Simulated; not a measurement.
# N6Si8Cl2, r2SCAN: a self-consistent calculation at fixed positions

Program: an electronic-structure code (development build), plane waves with its own PAW datasets. The cell is a known structure type with other elements put in, at an estimated volume, with no exact symmetry. It was generated, and needn't be a real material.

## Input

Lengths are in Å, energies in eV and positions fractional. Keys for the starting density, mixing and convergence are left out.

```yaml
crystal:
  lattice:
    - [-3.54489525, 3.61321003, 4.7715457]
    - [3.51708186, -3.48190622, 4.6567834]
    - [3.39674425, 3.33375522, -4.67684367]
  atoms:
    - { symbol: "N", position: [0.251059, 0.253097, 0.00376] }
    - { symbol: "N", position: [0.749307, 0.751148, 0.99526] }
    - { symbol: "N", position: [0.669403, 0.835976, 0.504044] }
    - { symbol: "N", position: [0.838437, 0.342582, 0.178006] }
    - { symbol: "N", position: [0.343691, 0.162434, 0.506367] }
    - { symbol: "N", position: [0.153021, 0.653934, 0.820171] }
    - { symbol: Si, position: [0.350009, 0.563983, 0.507196] }
    - { symbol: Si, position: [0.554615, 0.051692, 0.209279] }
    - { symbol: Si, position: [0.064503, 0.846394, 0.508248] }
    - { symbol: Si, position: [0.843072, 0.337443, 0.792765] }
    - { symbol: Si, position: [0.170006, 0.664796, 0.224365] }
    - { symbol: Si, position: [0.94979, 0.167476, 0.50988] }
    - { symbol: Si, position: [0.451339, 0.943546, 0.79042] }
    - { symbol: Si, position: [0.659375, 0.451342, 0.492741] }
    - { symbol: Cl, position: [0.997337, 0.996943, 0.001737] }
    - { symbol: Cl, position: [0.497223, 0.501697, 0.005271] }
kpoints:
  mp_grid: { grid: [3, 3, 4], shift: [0.0, 0.0, 0.5] }
magnetization:
  spin_polarized: false
scf:
  occupations: { method: methfessel_paxton, width: 0.2131 }
  lower_state_search: "off"
hamiltonian:
  pseudopotentials: { kind: paw }
  xc: r2scan
basis:
  ecutwfc: 500
```

## Result

- Free energy: -9554.6428 eV per cell, -597.1652 eV per atom (its zero depends on the PAW datasets)
- Energy extrapolated to zero smearing: -9554.6389 eV per cell
- Valence electrons: 76
- k-points at the start of the run: 18
- Spin: not polarised

Electrons near each atom are the smooth valence density's integral over a sphere (radii in Å: N 1.02, Si 1.40, Cl 1.28). The spheres may overlap, only waves up to 11 Å⁻¹ are summed, and the values aren't ionic charges.

| Atom | Electrons |
|---|---|
| N 1 | 4.35 |
| N 2 | 4.34 |
| N 3 | 4.29 |
| N 4 | 4.29 |
| N 5 | 4.28 |
| N 6 | 4.29 |
| Si 7 | 3.54 |
| Si 8 | 3.45 |
| Si 9 | 3.41 |
| Si 10 | 3.38 |
| Si 11 | 3.51 |
| Si 12 | 3.38 |
| Si 13 | 3.60 |
| Si 14 | 3.32 |
| Cl 15 | 6.02 |
| Cl 16 | 6.02 |

Long-wave Fourier components of the smooth valence density, as its integral over the cell times exp(-iG·r), in electrons:

| h k l | d, Å | Re | Im |
|---|---|---|---|
| 1 0 0 | 5.663 | -0.11 | 0.13 |
| 1 0 -1 | 5.586 | 0.12 | -0.25 |
| 0 1 0 | 5.559 | -0.28 | 0.36 |
| 0 1 -1 | 5.517 | 0.19 | -0.60 |
| 1 -1 0 | 5.004 | 7.00 | 0.28 |
| 0 0 1 | 4.795 | 6.94 | 0.30 |
| 1 1 -1 | 4.713 | 4.19 | 1.23 |
| 2 0 -1 | 3.471 | 0.65 | -0.24 |
| 1 -1 1 | 3.470 | 6.25 | 0.28 |
| 1 -1 -1 | 3.454 | 6.64 | 0.31 |
| 0 2 -1 | 3.392 | 0.42 | 0.81 |
| 1 1 0 | 3.388 | 0.04 | 0.21 |
| 1 1 -2 | 3.336 | 0.27 | 0.31 |
| 2 -1 0 | 3.017 | -8.50 | 0.31 |

This state isn't known to be the ground state.
